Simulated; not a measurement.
# O2HgCsGd, PBE with spin-orbit coupling: a self-consistent calculation at fixed positions

Program: an electronic-structure code (development build), plane waves with its own PAW datasets. The cell is a crystal's, with a point defect. It was generated, and needn't be a real material.

## Input

Lengths are in Å, energies in eV and positions fractional. Keys for the starting density, mixing and convergence are left out.

```yaml
crystal:
  lattice:
    - [-0.046404, 4.250607, 0.033677]
    - [4.18463, -0.046404, -0.030157]
    - [2.119409, 2.045934, -6.969292]
  atoms:
    - { symbol: O, position: [0.144483, 0.142043, 0.748386] }
    - { symbol: O, position: [0.841632, 0.845619, 0.278774] }
    - { symbol: Hg, position: [0.037567, 0.97715, 0.973247] }
    - { symbol: Cs, position: [0.340994, 0.357862, 0.305905] }
    - { symbol: Gd, position: [0.655364, 0.652936, 0.68052], spin: 7, spin_axis: [0.28011, 0.2704, -0.9211] }
kpoints:
  mp_grid: { grid: [5, 5, 3], shift: [0.5, 0.5, 0.0] }
magnetization:
  noncollinear: true
  spin_orbit: true
scf:
  occupations: { method: fermi_dirac }
hamiltonian:
  pseudopotentials: { kind: paw_fr }
  xc: pbe
basis:
  ecutwfc: 420
```

## Result

- Free energy: -30001.5464 eV per cell, -6000.3093 eV per atom (its zero depends on the PAW datasets)
- Energy extrapolated to zero smearing: -30001.4423 eV per cell
- Valence electrons: 59
- k-points at the start of the run: 75
- Spin: spinor wavefunctions
- Total spin moment of the cell: about (-7.0, -3.0, 0.4) μB

Electrons near each atom are the smooth valence density's integral over a sphere (radii in Å: O 0.95, Hg 1.40, Cs 1.40, Gd 1.40). The spheres may overlap, only waves up to 11 Å⁻¹ are summed, and the values aren't ionic charges. The spin moments are the program's own, under a smooth weight round each atom that overlaps its neighbours', so an atom can show some of a neighbour's spin and they needn't add up to the total.

| Atom | Electrons | Spin moment (x, y, z), μB |
|---|---|---|
| O 1 | 6.08 | -0.07, -0.03, 0.01 |
| O 2 | 5.53 | 0.00, 0.00, 0.00 |
| Hg 3 | 19.78 | -0.04, -0.01, 0.00 |
| Cs 4 | 6.73 | -0.02, -0.01, 0.00 |
| Gd 5 | 15.61 | -5.96, -2.52, 0.34 |

Long-wave Fourier components of the smooth valence density, as its integral over the cell times exp(-iG·r), in electrons:

| h k l | d, Å | Re | Im |
|---|---|---|---|
| 0 0 1 | 6.970 | 7.60 | 10.5 |
| 1 0 0 | 4.083 | 11.0 | 3.41 |
| 1 0 1 | 4.047 | 13.4 | -8.61 |
| 0 1 1 | 4.023 | 13.2 | -2.78 |
| 0 1 0 | 3.991 | 10.8 | 9.22 |
| 0 0 2 | 3.485 | -6.97 | -0.14 |
| 1 0 -1 | 3.161 | 17.8 | -5.05 |
| 0 1 2 | 3.131 | 18.5 | 6.45 |
| 1 0 2 | 3.111 | 19.8 | 1.89 |
| 0 1 -1 | 3.087 | 18.4 | -0.34 |
| 1 -1 0 | 3.014 | 34.1 | -4.41 |
| 1 1 1 | 2.949 | 34.0 | 1.54 |
| 1 -1 -1 | 2.788 | 3.40 | -12.7 |
| 1 -1 1 | 2.745 | 5.89 | 4.15 |

This state isn't known to be the ground state.
